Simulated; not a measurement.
# HgY, LDA: a self-consistent calculation at fixed positions

Program: an electronic-structure code (development build), plane waves with its own PAW datasets. The cell is a known structure type with other elements put in, at an estimated volume. It was generated, and needn't be a real material.

## Input

Lengths are in Å, energies in eV and positions fractional. Keys for the starting density, mixing and convergence are left out.

```yaml
crystal:
  lattice:
    - [3.400764, 0.0, 0.0]
    - [0.0, 3.400764, 0.0]
    - [0.0, 0.0, 4.506256]
  atoms:
    - { symbol: Hg, position: [0.0, 0.0, 0.0] }
    - { symbol: "Y", position: [0.5, 0.5, 0.5] }
kpoints:
  mp_grid: { grid: [5, 5, 4], shift: [0.5, 0.5, 0.0] }
magnetization:
  spin_polarized: false
scf:
  occupations: { method: fermi_dirac, width: 0.029 }
  lower_state_search: "off"
hamiltonian:
  pseudopotentials: { kind: paw }
  xc: lda
basis:
  ecutwfc: 420
```

## Result

- Free energy: -17268.9617 eV per cell, -8634.4809 eV per atom (its zero depends on the PAW datasets)
- Energy extrapolated to zero smearing: -17268.9540 eV per cell
- Valence electrons: 31
- k-points at the start of the run: 18
- Spin: not polarised

Electrons near each atom are the smooth valence density's integral over a sphere (radii in Å: Hg 1.40, Y 1.40). The spheres may overlap, only waves up to 11 Å⁻¹ are summed, and the values aren't ionic charges.

| Atom | Electrons |
|---|---|
| Hg 1 | 18.63 |
| Y 2 | 8.84 |

Long-wave Fourier components of the smooth valence density, as the integral over the cell of the density times exp(-iG·r), in electrons:

| h k l | d, Å | Re | Im |
|---|---|---|---|
| 0 0 1 | 4.506 | 8.49 | 0.00 |
| 0 1 0 | 3.401 | 7.88 | 0.00 |
| 1 0 0 | 3.401 | 7.88 | 0.00 |
| 0 1 1 | 2.715 | 16.0 | 0.00 |
| 0 1 -1 | 2.715 | 16.0 | 0.00 |
| 1 0 1 | 2.715 | 16.0 | 0.00 |
| 1 0 -1 | 2.715 | 16.0 | 0.00 |
| 1 1 0 | 2.405 | 13.9 | 0.00 |
| 1 -1 0 | 2.405 | 13.9 | 0.00 |
| 0 0 2 | 2.253 | 12.7 | 0.00 |
| 1 1 1 | 2.122 | 5.15 | 0.00 |
| 1 1 -1 | 2.122 | 5.15 | 0.00 |
| 1 -1 1 | 2.122 | 5.15 | 0.00 |
| 1 -1 -1 | 2.122 | 5.15 | 0.00 |

This state isn't known to be the ground state.
